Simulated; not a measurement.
# Tm2, r2SCAN: a self-consistent calculation at fixed positions

Program: an electronic-structure code (development build), plane waves with its own PAW datasets. The cell is a known structure type with other elements put in, then strained and with its atoms displaced. It was generated, and needn't be a real material.

## Input

Lengths are in Å, energies in eV and positions fractional. Keys for the starting density, mixing and convergence are left out.

```yaml
crystal:
  lattice:
    - [1.71769, 2.975413, 0.068643]
    - [-1.775315, 3.008683, 0.050473]
    - [0.028524, 0.10796, 5.356363]
  atoms:
    - { symbol: Tm, position: [0.302588, 0.368465, 0.273478] }
    - { symbol: Tm, position: [0.703189, 0.710851, 0.725548] }
kpoints:
  mp_grid: { grid: [6, 6, 4], shift: [0.0, 0.0, 0.5] }
magnetization:
  spin_polarized: false
scf:
  occupations: { method: gaussian, width: 0.1213 }
  lower_state_search: standard
hamiltonian:
  pseudopotentials: { kind: paw }
  xc: r2scan
basis:
  ecutwfc: 500
```

## Result

- Free energy: -25843.3131 eV per cell, -12921.6565 eV per atom (its zero depends on the PAW datasets)
- Energy extrapolated to zero smearing: -25843.2228 eV per cell
- Valence electrons: 46
- k-points at the start of the run: 72
- Spin: not polarised

Electrons near each atom are the smooth valence density's integral over a sphere (radii in Å: Tm 1.40). The spheres may overlap, only waves up to 11 Å⁻¹ are summed, and the values aren't ionic charges.

| Atom | Electrons |
|---|---|
| Tm 1 | 20.96 |
| Tm 2 | 20.96 |

Long-wave Fourier components of the smooth valence density, as its integral over the cell times exp(-iG·r), in electrons:

| h k l | d, Å | Re | Im |
|---|---|---|---|
| 0 0 1 | 5.353 | -6.03 | -0.02 |
| 0 1 0 | 3.042 | -14.6 | 3.71 |
| 1 0 0 | 2.990 | -9.61 | 0.17 |
| 1 1 0 | 2.990 | -20.9 | 5.73 |
| 0 0 2 | 2.676 | -28.0 | -0.17 |
| 0 1 1 | 2.657 | -22.7 | 5.69 |
| 1 1 1 | 2.656 | 23.1 | -6.25 |
| 1 0 1 | 2.644 | -26.1 | 0.39 |
| 0 1 -1 | 2.632 | 26.5 | -6.83 |
| 1 0 -1 | 2.578 | 28.3 | -0.60 |
| 1 1 -1 | 2.567 | -16.8 | 4.67 |
| 1 1 2 | 2.035 | 10.3 | -2.76 |
| 1 0 2 | 2.024 | 13.6 | -0.16 |
| 0 1 2 | 2.020 | 16.4 | -4.07 |

This state isn't known to be the ground state.
